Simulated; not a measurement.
# Ir4O8, PBE: a self-consistent calculation at fixed positions

Program: an electronic-structure code (development build), plane waves with its own PAW datasets. The cell is a crystal's, with a point defect. It was generated, and needn't be a real material.

## Input

Lengths are in Å, energies in eV and positions fractional. Keys for the starting density, mixing and convergence are left out.

```yaml
crystal:
  lattice:
    - [0.052015, 0.011055, 3.095143]
    - [4.894952, -5.051564, 1.612916]
    - [4.765026, 4.973652, -1.446956]
  atoms:
    - { symbol: Ir, position: [0.220978, 0.172285, 0.523747] }
    - { symbol: Ir, position: [0.31625, 0.468212, 0.168739] }
    - { symbol: Ir, position: [0.816714, 0.842263, 0.494419] }
    - { symbol: Ir, position: [0.680814, 0.533353, 0.814282] }
    - { symbol: O, position: [0.548305, 0.286373, 0.351259] }
    - { symbol: O, position: [0.906286, 0.617426, 0.284296] }
    - { symbol: O, position: [0.477208, 0.690317, 0.617988] }
    - { symbol: O, position: [0.157753, 0.404767, 0.728147] }
    - { symbol: O, position: [0.740896, 0.073146, 0.656869] }
    - { symbol: O, position: [0.80887, 0.362868, 0.067593] }
    - { symbol: O, position: [0.223815, 0.952646, 0.365987] }
    - { symbol: O, position: [0.137213, 0.639208, 0.921792] }
kpoints:
  mp_grid: { grid: [6, 3, 3], shift: [0.0, 0.0, 0.5] }
magnetization:
  spin_polarized: false
scf:
  occupations: { method: fermi_dirac }
  lower_state_search: "off"
hamiltonian:
  pseudopotentials: { kind: paw }
  xc: pbe
basis:
  ecutwfc: 420
```

## Result

- Free energy: -52261.6077 eV per cell, -4355.1340 eV per atom (its zero depends on the PAW datasets)
- Energy extrapolated to zero smearing: -52261.4825 eV per cell
- Valence electrons: 116
- k-points at the start of the run: 28
- Spin: not polarised

Electrons near each atom are the smooth valence density's integral over a sphere (radii in Å: Ir 1.40, O 0.95). The spheres may overlap, only waves up to 11 Å⁻¹ are summed, and the values aren't ionic charges.

| Atom | Electrons |
|---|---|
| Ir 1 | 16.97 |
| Ir 2 | 17.49 |
| Ir 3 | 16.60 |
| Ir 4 | 17.76 |
| O 5 | 5.77 |
| O 6 | 5.82 |
| O 7 | 5.84 |
| O 8 | 5.93 |
| O 9 | 5.92 |
| O 10 | 5.91 |
| O 11 | 5.86 |
| O 12 | 5.93 |

Long-wave Fourier components of the smooth valence density, as its integral over the cell times exp(-iG·r), in electrons:

| h k l | d, Å | Re | Im |
|---|---|---|---|
| 0 1 0 | 7.014 | -23.2 | -0.98 |
| 0 0 1 | 6.903 | -22.9 | 2.57 |
| 0 1 -1 | 5.018 | -29.8 | 0.38 |
| 0 1 1 | 4.827 | -37.8 | -1.23 |
| 0 2 0 | 3.507 | 9.33 | -1.76 |
| 0 0 2 | 3.451 | 1.81 | -2.64 |
| 0 2 -1 | 3.176 | 4.40 | -0.09 |
| 0 1 -2 | 3.145 | 32.1 | 0.23 |
| 0 2 1 | 3.079 | 29.3 | 2.47 |
| 0 1 2 | 3.050 | 14.3 | 2.02 |
| 1 1 0 | 2.976 | -6.13 | 5.04 |
| 1 0 0 | 2.963 | 0.19 | -0.46 |
| 1 1 -1 | 2.950 | 0.76 | 0.98 |
| 1 0 -1 | 2.917 | 9.13 | 1.57 |

This state isn't known to be the ground state.
